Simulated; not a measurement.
# Fe2Al2, PBE: a self-consistent calculation at fixed positions

Program: an electronic-structure code (development build), plane waves with its own PAW datasets. The cell is strained, with displaced atoms. It was generated, and needn't be a real material.

## Input

Lengths are in Å, energies in eV and positions fractional. Keys for the starting density, mixing and convergence are left out.

```yaml
crystal:
  lattice:
    - [2.926906, -0.030771, -2.927872]
    - [-0.005316, 2.890276, 0.025455]
    - [2.96737, 0.020138, 2.968337]
  atoms:
    - { symbol: Fe, position: [0.03442, 0.554782, 0.503217] }
    - { symbol: Fe, position: [0.45565, 0.370749, 0.000462] }
    - { symbol: Al, position: [0.011785, 0.000356, 0.965205] }
    - { symbol: Al, position: [0.465241, 0.942834, 0.510178] }
kpoints:
  mp_grid: { grid: [4, 6, 4], shift: [0.0, 0.0, 0.5] }
magnetization:
  spin_polarized: false
scf:
  occupations: { method: fermi_dirac }
  lower_state_search: "off"
hamiltonian:
  pseudopotentials: { kind: paw }
  xc: pbe
basis:
  ecutwfc: 420
```

## Result

- Free energy: -10035.4282 eV per cell, -2508.8571 eV per atom (its zero depends on the PAW datasets)
- Energy extrapolated to zero smearing: -10035.3204 eV per cell
- Valence electrons: 38
- k-points at the start of the run: 48
- Spin: not polarised

Electrons near each atom are the smooth valence density's integral over a sphere (radii in Å: Fe 1.40, Al 1.40). The spheres may overlap, only waves up to 11 Å⁻¹ are summed, and the values aren't ionic charges.

| Atom | Electrons |
|---|---|
| Fe 1 | 16.06 |
| Fe 2 | 16.03 |
| Al 3 | 2.78 |
| Al 4 | 2.80 |

Long-wave Fourier components of the smooth valence density, as its integral over the cell times exp(-iG·r), in electrons:

| h k l | d, Å | Re | Im |
|---|---|---|---|
| 0 0 1 | 4.197 | -0.03 | 0.65 |
| 1 0 0 | 4.140 | 0.24 | -7.00 |
| 1 0 -1 | 2.948 | -21.2 | -0.96 |
| 1 0 1 | 2.947 | -21.0 | -0.24 |
| 0 1 0 | 2.890 | -17.4 | -4.21 |
| 0 1 1 | 2.391 | 2.41 | -10.7 |
| 1 -1 0 | 2.386 | -1.29 | -6.23 |
| 0 1 -1 | 2.369 | 2.59 | -10.3 |
| 1 1 0 | 2.353 | -3.72 | 13.7 |
| 0 0 2 | 2.099 | 17.4 | -0.43 |
| 1 -1 -1 | 2.082 | 15.9 | -3.09 |
| 2 0 0 | 2.070 | 14.9 | 0.91 |
| 1 -1 1 | 2.067 | 15.9 | -3.49 |
| 1 1 1 | 2.059 | 10.9 | 2.80 |

This state isn't known to be the ground state.
